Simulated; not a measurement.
# Sb2Tm2, r2SCAN +U: a self-consistent calculation at fixed positions

Program: an electronic-structure code (development build), plane waves with its own PAW datasets. The cell is strained, with displaced atoms. It was generated, and needn't be a real material.

## Input

Lengths are in Å, energies in eV and positions fractional. Keys for the starting density, mixing and convergence are left out.

```yaml
crystal:
  lattice:
    - [-3.118761, -0.084121, 3.172866]
    - [3.10867, -0.09688, 3.162775]
    - [-0.012759, 6.392822, -0.181001]
  atoms:
    - { symbol: Sb, position: [0.987078, 0.97581, 0.963438] }
    - { symbol: Sb, position: [0.567419, 0.458839, 0.531999] }
    - { symbol: Tm, position: [0.074256, 0.998172, 0.482855], spin: 2.0 }
    - { symbol: Tm, position: [0.505542, 0.441411, 0.029911], spin: -2.0 }
kpoints:
  mp_grid: { grid: [4, 4, 3], shift: [0.5, 0.0, 0.0] }
magnetization:
  spin_polarized: true
scf:
  occupations: { method: fermi_dirac }
hamiltonian:
  pseudopotentials: { kind: paw }
  xc: r2scan
  hubbard:
    projectors: all-electron-ortho-atomic
    sites: [{ species: Tm, l: f, u_eff: 5.06 }]
basis:
  ecutwfc: 500
```

## Result

- Free energy: -38847.4329 eV per cell, -9711.8582 eV per atom (its zero depends on the PAW datasets)
- Energy extrapolated to zero smearing: -38847.3998 eV per cell
- Valence electrons: 76
- k-points at the start of the run: 24
- Spin: collinear
- Total spin moment of the cell: about 0.0 μB

Electrons near each atom are the smooth valence density's integral over a sphere (radii in Å: Sb 1.40, Tm 1.40). The spheres may overlap, only waves up to 11 Å⁻¹ are summed, and the values aren't ionic charges. The spin moments are the program's own, from other spheres that don't overlap.

| Atom | Electrons | Spin moment, μB |
|---|---|---|
| Sb 1 | 13.27 | 0.01 |
| Sb 2 | 13.28 | -0.01 |
| Tm 3 | 20.56 | 1.93 |
| Tm 4 | 20.55 | -1.93 |

Long-wave Fourier components of the smooth valence density, as its integral over the cell times exp(-iG·r), in electrons:

| h k l | d, Å | Re | Im |
|---|---|---|---|
| 0 0 1 | 6.385 | -0.32 | -0.41 |
| 1 0 0 | 4.446 | -0.99 | -2.02 |
| 0 1 0 | 4.431 | 1.50 | -7.73 |
| 0 1 -1 | 3.716 | -12.0 | -3.63 |
| 1 0 -1 | 3.714 | -11.0 | 2.90 |
| 1 0 1 | 3.587 | -14.5 | 6.91 |
| 0 1 1 | 3.570 | -13.9 | -0.66 |
| 0 0 2 | 3.192 | 47.8 | -1.97 |
| 1 1 0 | 3.164 | 47.7 | -1.17 |
| 1 -1 0 | 3.114 | 44.9 | -19.9 |
| 1 1 -1 | 2.901 | 0.33 | 15.4 |
| 1 -1 1 | 2.803 | 1.42 | 4.87 |
| 1 -1 -1 | 2.794 | 2.69 | 6.45 |
| 1 1 1 | 2.773 | 0.41 | 13.8 |

This state isn't known to be the ground state. An open f shell has many self-consistent states, and a run often ends in a higher one.
